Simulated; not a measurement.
# W2Cu2O8, PBE +U: a self-consistent calculation at fixed positions

Program: an electronic-structure code (development build), plane waves with its own PAW datasets. The cell matches entry 4000807 of the Crystallography Open Database, at 1.029 times its volume per atom.

## Input

Lengths are in Å, energies in eV and positions fractional. Keys for the starting density, mixing and convergence are left out.

```yaml
crystal:
  lattice:
    - [4.58517146, 0.0, 0.0]
    - [0.01539495, 5.51288632, 0.0]
    - [0.28063228, -0.0446504, 5.01929897]
  atoms:
    - { symbol: W, position: [0.0, 0.1867, 0.25], spin: 1.0 }
    - { symbol: W, position: [0.0, 0.8133, 0.75], spin: 1.0 }
    - { symbol: Cu, position: [0.5, 0.6701, 0.25], spin: 1.0 }
    - { symbol: Cu, position: [0.5, 0.3299, 0.75], spin: 1.0 }
    - { symbol: O, position: [0.253, 0.397, 0.3852] }
    - { symbol: O, position: [0.747, 0.397, 0.1148] }
    - { symbol: O, position: [0.747, 0.603, 0.6148] }
    - { symbol: O, position: [0.253, 0.603, 0.8852] }
    - { symbol: O, position: [0.226, 0.897, 0.4263] }
    - { symbol: O, position: [0.774, 0.897, 0.0737] }
    - { symbol: O, position: [0.774, 0.103, 0.5737] }
    - { symbol: O, position: [0.226, 0.103, 0.9263] }
kpoints:
  mp_grid: { grid: [4, 3, 4], shift: [0.0, 0.0, 0.0] }
magnetization:
  spin_polarized: true
scf:
  occupations: { method: fermi_dirac }
hamiltonian:
  pseudopotentials: { kind: paw }
  xc: pbe
  hubbard:
    projectors: all-electron-ortho-atomic
    sites:
      - { species: Cu, l: d, u_eff: 3.4 }
      - { species: W, l: d, u_eff: 2.42 }
basis:
  ecutwfc: 420
```

## Result

- Free energy: -38551.4308 eV per cell, -3212.6192 eV per atom (its zero depends on the PAW datasets)
- Energy extrapolated to zero smearing: -38551.4293 eV per cell
- Valence electrons: 114
- k-points at the start of the run: 26 (the crystal's symmetry wasn't imposed)
- Spin: collinear
- Total spin moment of the cell: about 0.0 μB

Electrons near each atom are the smooth valence density's integral over a sphere (radii in Å: W 1.40, Cu 1.40, O 0.95). The spheres may overlap, only waves up to 11 Å⁻¹ are summed, and the values aren't ionic charges. The spin moments are the program's own, from other spheres that don't overlap.

| Atom | Electrons | Spin moment, μB |
|---|---|---|
| W 1 | 13.48 | 0.01 |
| W 2 | 13.48 | -0.01 |
| Cu 3 | 18.94 | 0.65 |
| Cu 4 | 18.94 | -0.65 |
| O 5 | 5.79 | 0.05 |
| O 6 | 5.79 | 0.05 |
| O 7 | 5.79 | -0.05 |
| O 8 | 5.79 | -0.05 |
| O 9 | 5.79 | 0.05 |
| O 10 | 5.80 | 0.04 |
| O 11 | 5.79 | -0.05 |
| O 12 | 5.80 | -0.04 |

Long-wave Fourier components of the smooth valence density, as its integral over the cell times exp(-iG·r), in electrons:

| h k l | d, Å | Re | Im |
|---|---|---|---|
| 0 1 0 | 5.513 | -8.04 | 0.00 |
| 1 0 0 | 4.578 | -10.3 | 0.00 |
| 0 1 -1 | 3.728 | -8.85 | 0.00 |
| 0 1 1 | 3.695 | 8.89 | 0.00 |
| 1 1 0 | 3.528 | 23.7 | 0.00 |
| 1 -1 0 | 3.516 | 23.7 | 0.00 |
| 1 -1 1 | 2.948 | 38.4 | 0.00 |
| 1 1 1 | 2.938 | -38.3 | 0.00 |
| 1 1 -1 | 2.837 | 34.8 | 0.00 |
| 1 -1 -1 | 2.816 | -34.6 | 0.00 |
| 0 2 0 | 2.756 | -14.8 | 0.00 |
| 0 0 2 | 2.510 | -26.4 | 0.00 |
| 0 2 -1 | 2.425 | 13.5 | 0.00 |
| 0 2 1 | 2.407 | -13.4 | 0.00 |

This state isn't known to be the ground state.
